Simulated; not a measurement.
# P2Sr3O8, r2SCAN: a self-consistent calculation at fixed positions

Program: an electronic-structure code (development build), plane waves with its own PAW datasets. The cell is a slab in vacuum. It was generated, and needn't be a real material.

## Input

Lengths are in Å, energies in eV and positions fractional. Keys for the starting density, mixing and convergence are left out.

```yaml
crystal:
  lattice:
    - [5.405653, 0.0, 0.0]
    - [2.699461, 6.764345, 0.0]
    - [0.0, 0.0, 21.19075572]
  atoms:
    - { symbol: P, position: [0.272791, 0.082875, 0.55797888] }
    - { symbol: P, position: [0.999102, 0.605191, 0.5988817] }
    - { symbol: Sr, position: [0.84208, 0.933554, 0.47276231] }
    - { symbol: Sr, position: [0.550875, 0.51699, 0.51649293] }
    - { symbol: Sr, position: [0.139534, 0.351586, 0.42837184] }
    - { symbol: O, position: [0.382168, 0.86318, 0.54252685] }
    - { symbol: O, position: [0.31631, 0.00324, 0.4011183] }
    - { symbol: O, position: [0.457167, 0.177604, 0.53122008] }
    - { symbol: O, position: [0.986664, 0.180017, 0.529966] }
    - { symbol: O, position: [0.67758, 0.281484, 0.41859265] }
    - { symbol: O, position: [0.237619, 0.687971, 0.4138437] }
    - { symbol: O, position: [0.018674, 0.589537, 0.52829833] }
    - { symbol: O, position: [0.707188, 0.680581, 0.41374698] }
kpoints:
  mp_grid: { grid: [4, 3, 1], shift: [0.5, 0.0, 0.0] }
magnetization:
  spin_polarized: false
scf:
  occupations: { method: fermi_dirac }
  lower_state_search: "off"
hamiltonian:
  pseudopotentials: { kind: paw }
  xc: r2scan
efield:
  axis: 3
  dipole_correction: true
basis:
  ecutwfc: 500
```

## Result

- Free energy: -16727.5152 eV per cell, -1286.7319 eV per atom (its zero depends on the PAW datasets)
- Energy extrapolated to zero smearing: -16727.2562 eV per cell
- Valence electrons: 88
- k-points at the start of the run: 6
- Spin: not polarised

Electrons near each atom are the smooth valence density's integral over a sphere (radii in Å: P 1.39, Sr 1.40, O 0.95). The spheres may overlap, only waves up to 11 Å⁻¹ are summed, and the values aren't ionic charges.

| Atom | Electrons |
|---|---|
| P 1 | 8.36 |
| P 2 | 5.52 |
| Sr 3 | 8.03 |
| Sr 4 | 8.03 |
| Sr 5 | 8.01 |
| O 6 | 5.88 |
| O 7 | 5.26 |
| O 8 | 5.90 |
| O 9 | 5.85 |
| O 10 | 5.41 |
| O 11 | 5.30 |
| O 12 | 5.88 |
| O 13 | 5.30 |

Long-wave Fourier components of the smooth valence density, as its integral over the cell times exp(-iG·r), in electrons:

| h k l | d, Å | Re | Im |
|---|---|---|---|
| 0 0 1 | 21.191 | -80.3 | -8.13 |
| 0 0 2 | 10.595 | 60.0 | 12.8 |
| 0 0 3 | 7.064 | -34.0 | -11.7 |
| 0 1 0 | 6.764 | -1.28 | -0.01 |
| 0 1 1 | 6.444 | 0.84 | 0.59 |
| 0 1 -1 | 6.444 | 0.96 | 0.52 |
| 0 1 2 | 5.702 | -0.06 | -2.49 |
| 0 1 -2 | 5.702 | 0.16 | -1.20 |
| 0 0 4 | 5.298 | 10.0 | 4.76 |
| 1 0 0 | 5.021 | 0.21 | -5.86 |
| 1 1 0 | 5.019 | -5.06 | -4.25 |
| 0 1 3 | 4.886 | -0.58 | 4.94 |
| 0 1 -3 | 4.886 | -1.68 | 1.22 |
| 1 0 1 | 4.885 | 0.25 | 6.09 |

This state isn't known to be the ground state.
